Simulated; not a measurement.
# SnI3, HSE06: a self-consistent calculation at fixed positions

Program: an electronic-structure code (development build), plane waves with its own PAW datasets. The cell is a known structure type with other elements put in, at an estimated volume. It was generated, and needn't be a real material.

## Input

Lengths are in Å, energies in eV and positions fractional. Keys for the starting density, mixing and convergence are left out.

```yaml
crystal:
  lattice:
    - [5.268059, 0.0, 0.0]
    - [0.0, 5.268059, 0.0]
    - [0.0, 0.0, 5.268059]
  atoms:
    - { symbol: Sn, position: [0.0, 0.0, 0.0] }
    - { symbol: I, position: [0.0, 0.5, 0.5] }
    - { symbol: I, position: [0.5, 0.0, 0.5] }
    - { symbol: I, position: [0.5, 0.5, 0.0] }
kpoints:
  mp_grid: { grid: [2, 2, 2], shift: [0, 0, 0] }
magnetization:
  spin_polarized: false
scf:
  occupations: { method: fermi_dirac, width: 0.1365 }
hamiltonian:
  pseudopotentials: { kind: paw }
  xc: hse06
basis:
  ecutwfc: 420
```

## Result

The hybrid ran on the mesh above. Its free energy and density were then corrected to a 4×4×4 mesh, by adding the change that a PBE run showed between the two meshes.

- Free energy: -28580.0936 eV per cell, -7145.0234 eV per atom (its zero depends on the PAW datasets)
- Valence electrons: 65
- k-points at the start of the run: 4
- Spin: not polarised

Electrons near each atom are the smooth valence density's integral over a sphere (radii in Å: Sn 1.40, I 1.40). The spheres may overlap, only waves up to 11 Å⁻¹ are summed, and the values aren't ionic charges.

| Atom | Electrons |
|---|---|
| Sn 1 | 11.65 |
| I 2 | 15.00 |
| I 3 | 15.00 |
| I 4 | 15.00 |

Long-wave Fourier components of the smooth valence density, as its integral over the cell times exp(-iG·r), in electrons:

| h k l | d, Å | Re | Im |
|---|---|---|---|
| 0 0 1 | 5.268 | -3.09 | 0.00 |
| 0 1 0 | 5.268 | -3.09 | 0.00 |
| 1 0 0 | 5.268 | -3.09 | 0.00 |
| 0 1 1 | 3.725 | -2.60 | 0.00 |
| 0 1 -1 | 3.725 | -2.60 | 0.00 |
| 1 0 1 | 3.725 | -2.60 | 0.00 |
| 1 0 -1 | 3.725 | -2.60 | 0.00 |
| 1 1 0 | 3.725 | -2.60 | 0.00 |
| 1 -1 0 | 3.725 | -2.60 | 0.00 |
| 1 1 1 | 3.042 | 38.7 | 0.00 |
| 1 1 -1 | 3.042 | 38.7 | 0.00 |
| 1 -1 1 | 3.042 | 38.7 | 0.00 |
| 1 -1 -1 | 3.042 | 38.7 | 0.00 |
| 0 0 2 | 2.634 | 33.9 | 0.00 |

This state isn't known to be the ground state.
